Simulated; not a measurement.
# Mg3Ga3As3, a composed functional: a self-consistent calculation at fixed positions

Program: an electronic-structure code (development build), plane waves with its own PAW datasets. The cell is a known structure type with other elements put in, at an estimated volume. It was generated, and needn't be a real material.

## Input

Lengths are in Å, energies in eV and positions fractional. Keys for the starting density, mixing and convergence are left out.

```yaml
crystal:
  lattice:
    - [3.470892, 6.011758, 0.0]
    - [-3.470892, 6.011758, 0.0]
    - [0.0, 0.0, 4.211562]
  atoms:
    - { symbol: Mg, position: [0.2444, 0.7556, 0.5] }
    - { symbol: Mg, position: [0.7556, 0.0, 0.5] }
    - { symbol: Mg, position: [0.0, 0.2444, 0.5] }
    - { symbol: Ga, position: [0.0, 0.0, 0.0] }
    - { symbol: Ga, position: [0.3333, 0.3334, 0.5] }
    - { symbol: Ga, position: [0.6667, 0.6666, 0.5] }
    - { symbol: As, position: [0.57582, 0.42418, 0.0] }
    - { symbol: As, position: [0.42418, 0.0, 0.0] }
    - { symbol: As, position: [0.0, 0.57582, 0.0] }
kpoints:
  mp_grid: { grid: [2, 2, 3], shift: [0, 0, 0] }
magnetization:
  spin_polarized: false
scf:
  occupations: { method: fermi_dirac, width: 0.0318 }
hamiltonian:
  pseudopotentials: { kind: paw }
  xc: { preset: r2scan0, exx: 0.19 }
basis:
  ecutwfc: 500
```

## Result

The hybrid ran on the mesh above. Its free energy and density were then corrected to a 3×3×4 mesh, by adding the change that an r2SCAN run showed between the two meshes.

- Free energy: -31737.1129 eV per cell, -3526.3459 eV per atom (its zero depends on the PAW datasets)
- Valence electrons: 114
- k-points at the start of the run: 6
- Spin: not polarised

Electrons near each atom are the smooth valence density's integral over a sphere (radii in Å: Mg 1.40, Ga 1.40, As 1.40). The spheres may overlap, only waves up to 11 Å⁻¹ are summed, and the values aren't ionic charges.

| Atom | Electrons |
|---|---|
| Mg 1 | 9.01 |
| Mg 2 | 9.01 |
| Mg 3 | 9.01 |
| Ga 4 | 12.09 |
| Ga 5 | 11.90 |
| Ga 6 | 11.90 |
| As 7 | 13.75 |
| As 8 | 13.75 |
| As 9 | 13.75 |

Long-wave Fourier components of the smooth valence density, as its integral over the cell times exp(-iG·r), in electrons:

| h k l | d, Å | Re | Im |
|---|---|---|---|
| 0 1 0 | 6.012 | -0.88 | 0.00 |
| 1 0 0 | 6.012 | -0.84 | 0.01 |
| 1 1 0 | 6.012 | -0.84 | 0.01 |
| 0 0 1 | 4.212 | 1.22 | 0.00 |
| 1 2 0 | 3.471 | 9.39 | -4.55 |
| 1 -1 0 | 3.471 | 9.39 | -4.55 |
| 2 1 0 | 3.471 | 9.36 | 4.48 |
| 0 1 1 | 3.449 | 3.00 | 0.00 |
| 0 1 -1 | 3.449 | 3.00 | 0.00 |
| 1 0 1 | 3.449 | 2.98 | -0.01 |
| 1 0 -1 | 3.449 | 2.98 | -0.01 |
| 1 1 1 | 3.449 | 2.98 | -0.01 |
| 1 1 -1 | 3.449 | 2.98 | -0.01 |
| 0 2 0 | 3.006 | 14.9 | 0.00 |

This state isn't known to be the ground state.
